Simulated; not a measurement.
# HoTa3, a composed functional: a self-consistent calculation at fixed positions

Program: an electronic-structure code (development build), plane waves with its own PAW datasets. The cell is a known structure type with other elements put in, at an estimated volume. It was generated, and needn't be a real material.

## Input

Lengths are in Å, energies in eV and positions fractional. Keys for the starting density, mixing and convergence are left out.

```yaml
crystal:
  lattice:
    - [4.19237379, 0.0, 0.0]
    - [0.0, 4.19237379, 0.0]
    - [0.0, 0.0, 4.19237379]
  atoms:
    - { symbol: Ho, position: [0.0, 0.0, 0.0] }
    - { symbol: Ta, position: [0.0, 0.5, 0.5] }
    - { symbol: Ta, position: [0.5, 0.0, 0.5] }
    - { symbol: Ta, position: [0.5, 0.5, 0.0] }
kpoints:
  mp_grid: { grid: [4, 4, 4], shift: [0.0, 0.0, 0.0] }
magnetization:
  spin_polarized: false
scf:
  occupations: { method: cold, width: 0.1131 }
  lower_state_search: "off"
hamiltonian:
  pseudopotentials: { kind: paw }
  xc: { exchange: { rpbe: 0.38, slater: 0.62 }, correlation: lyp }
basis:
  ecutwfc: 420
```

## Result

- Free energy: -40277.7387 eV per cell, -10069.4347 eV per atom (its zero depends on the PAW datasets)
- Energy extrapolated to zero smearing: -40277.7546 eV per cell
- Valence electrons: 60
- k-points at the start of the run: 10
- Spin: not polarised

Electrons near each atom are the smooth valence density's integral over a sphere (radii in Å: Ho 1.40, Ta 1.40). The spheres may overlap, only waves up to 11 Å⁻¹ are summed, and the values aren't ionic charges.

| Atom | Electrons |
|---|---|
| Ho 1 | 19.52 |
| Ta 2 | 11.37 |
| Ta 3 | 11.37 |
| Ta 4 | 11.37 |

Long-wave Fourier components of the smooth valence density, as its integral over the cell times exp(-iG·r), in electrons:

| h k l | d, Å | Re | Im |
|---|---|---|---|
| 0 0 1 | 4.192 | 7.47 | 0.00 |
| 0 1 0 | 4.192 | 7.47 | 0.00 |
| 1 0 0 | 4.192 | 7.47 | 0.00 |
| 0 1 1 | 2.965 | 7.02 | 0.00 |
| 0 1 -1 | 2.965 | 7.02 | 0.00 |
| 1 0 1 | 2.965 | 7.02 | 0.00 |
| 1 0 -1 | 2.965 | 7.02 | 0.00 |
| 1 1 0 | 2.965 | 7.02 | 0.00 |
| 1 -1 0 | 2.965 | 7.02 | 0.00 |
| 1 1 1 | 2.421 | 26.0 | 0.00 |
| 1 1 -1 | 2.421 | 26.0 | 0.00 |
| 1 -1 1 | 2.421 | 26.0 | 0.00 |
| 1 -1 -1 | 2.421 | 26.0 | 0.00 |
| 0 0 2 | 2.096 | 21.1 | 0.00 |

This state isn't known to be the ground state.
